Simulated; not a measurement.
# W2Mg2, r2SCAN: a self-consistent calculation at fixed positions

Program: an electronic-structure code (development build), plane waves with its own PAW datasets. The cell matches entry 9015083 of the Crystallography Open Database, at 1.003 times its volume per atom.

## Input

Lengths are in Å, energies in eV and positions fractional. Keys for the starting density, mixing and convergence are left out.

```yaml
crystal:
  lattice:
    - [4.684973, 0.0, 0.0]
    - [0.0, 5.666014, 0.0]
    - [0.02837, 0.0, 4.925148]
  atoms:
    - { symbol: W, position: [0.0, 0.182, 0.25] }
    - { symbol: W, position: [0.0, 0.818, 0.75] }
    - { symbol: Mg, position: [0.5, 0.68, 0.25] }
    - { symbol: Mg, position: [0.5, 0.32, 0.75] }
kpoints:
  mp_grid: { grid: [4, 3, 4], shift: [0.5, 0.0, 0.5] }
magnetization:
  spin_polarized: false
scf:
  occupations: { method: fermi_dirac, width: 0.0251 }
  lower_state_search: "off"
hamiltonian:
  pseudopotentials: { kind: paw }
  xc: r2scan
basis:
  ecutwfc: 500
```

## Result

- Free energy: -24636.4607 eV per cell, -6159.1152 eV per atom (its zero depends on the PAW datasets)
- Energy extrapolated to zero smearing: -24636.4564 eV per cell
- Valence electrons: 48
- k-points at the start of the run: 16
- Spin: not polarised

Electrons near each atom are the smooth valence density's integral over a sphere (radii in Å: W 1.40, Mg 1.40). The spheres may overlap, only waves up to 11 Å⁻¹ are summed, and the values aren't ionic charges.

| Atom | Electrons |
|---|---|
| W 1 | 11.72 |
| W 2 | 11.72 |
| Mg 3 | 8.61 |
| Mg 4 | 8.61 |

Long-wave Fourier components of the smooth valence density, as its integral over the cell times exp(-iG·r), in electrons:

| h k l | d, Å | Re | Im |
|---|---|---|---|
| 0 1 0 | 5.666 | 2.12 | 0.00 |
| 1 0 0 | 4.685 | 4.29 | 0.00 |
| 0 1 1 | 3.717 | -2.19 | 0.00 |
| 0 1 -1 | 3.717 | 2.19 | 0.00 |
| 1 1 0 | 3.611 | 13.8 | 0.00 |
| 1 -1 0 | 3.611 | 13.8 | 0.00 |
| 1 1 1 | 2.918 | -25.0 | 0.00 |
| 1 -1 1 | 2.918 | 25.0 | 0.00 |
| 1 1 -1 | 2.906 | 24.9 | 0.00 |
| 1 -1 -1 | 2.906 | -24.9 | 0.00 |
| 0 2 0 | 2.833 | -17.3 | 0.00 |
| 0 0 2 | 2.463 | -23.9 | 0.00 |
| 0 2 1 | 2.456 | -18.2 | 0.00 |
| 0 2 -1 | 2.456 | 18.2 | 0.00 |

This state isn't known to be the ground state.
